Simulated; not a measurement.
# Sb2Te2I2, r2SCAN: a self-consistent calculation at fixed positions

Program: an electronic-structure code (development build), plane waves with its own PAW datasets. The cell matches entry 1008205 of the Crystallography Open Database, at 1.014 times its volume per atom.

## Input

Lengths are in Å, energies in eV and positions fractional. Keys for the starting density, mixing and convergence are left out.

```yaml
crystal:
  lattice:
    - [7.603956, 0.0, 0.0]
    - [0.410955, 5.991857, 3.949075]
    - [-1.183445, -1.020276, 3.949075]
  atoms:
    - { symbol: Sb, position: [0.75337, 0.51507, 0.61913] }
    - { symbol: Sb, position: [0.24663, 0.48493, 0.38087] }
    - { symbol: Te, position: [0.09445, 0.25352, 0.92048] }
    - { symbol: Te, position: [0.90555, 0.74648, 0.07952] }
    - { symbol: I, position: [0.63647, 0.20036, 0.21804] }
    - { symbol: I, position: [0.36353, 0.79964, 0.78196] }
kpoints:
  mp_grid: { grid: [3, 3, 5], shift: [0.5, 0.0, 0.0] }
magnetization:
  spin_polarized: false
scf:
  occupations: { method: fermi_dirac }
  lower_state_search: "off"
hamiltonian:
  pseudopotentials: { kind: paw }
  xc: r2scan
basis:
  ecutwfc: 500
```

## Result

- Free energy: -42045.4731 eV per cell, -7007.5789 eV per atom (its zero depends on the PAW datasets)
- Energy extrapolated to zero smearing: -42045.4726 eV per cell
- Valence electrons: 96
- k-points at the start of the run: 23
- Spin: not polarised

Electrons near each atom are the smooth valence density's integral over a sphere (radii in Å: Sb 1.40, Te 1.40, I 1.40). The spheres may overlap, only waves up to 11 Å⁻¹ are summed, and the values aren't ionic charges.

| Atom | Electrons |
|---|---|
| Sb 1 | 12.89 |
| Sb 2 | 12.89 |
| Te 3 | 14.07 |
| Te 4 | 14.07 |
| I 5 | 15.06 |
| I 6 | 15.06 |

Long-wave Fourier components of the smooth valence density, as the integral over the cell of the density times exp(-iG·r), in electrons:

| h k l | d, Å | Re | Im |
|---|---|---|---|
| 1 0 0 | 7.218 | 4.20 | 0.00 |
| 0 1 0 | 6.789 | -17.4 | 0.00 |
| 1 1 0 | 5.369 | -3.27 | 0.00 |
| 1 -1 0 | 4.609 | -9.50 | 0.00 |
| 1 0 -1 | 3.950 | 3.11 | 0.00 |
| 0 1 1 | 3.949 | 3.11 | 0.00 |
| 0 0 1 | 3.859 | 9.29 | 0.00 |
| 1 -1 -1 | 3.856 | 9.28 | 0.00 |
| 2 0 0 | 3.609 | -15.3 | 0.00 |
| 2 1 0 | 3.408 | -22.4 | 0.00 |
| 0 2 0 | 3.395 | -19.8 | 0.00 |
| 1 2 0 | 3.269 | 9.05 | 0.00 |
| 1 1 1 | 3.172 | 31.6 | 0.00 |
| 2 0 -1 | 3.171 | 31.6 | 0.00 |

This state isn't known to be the ground state.
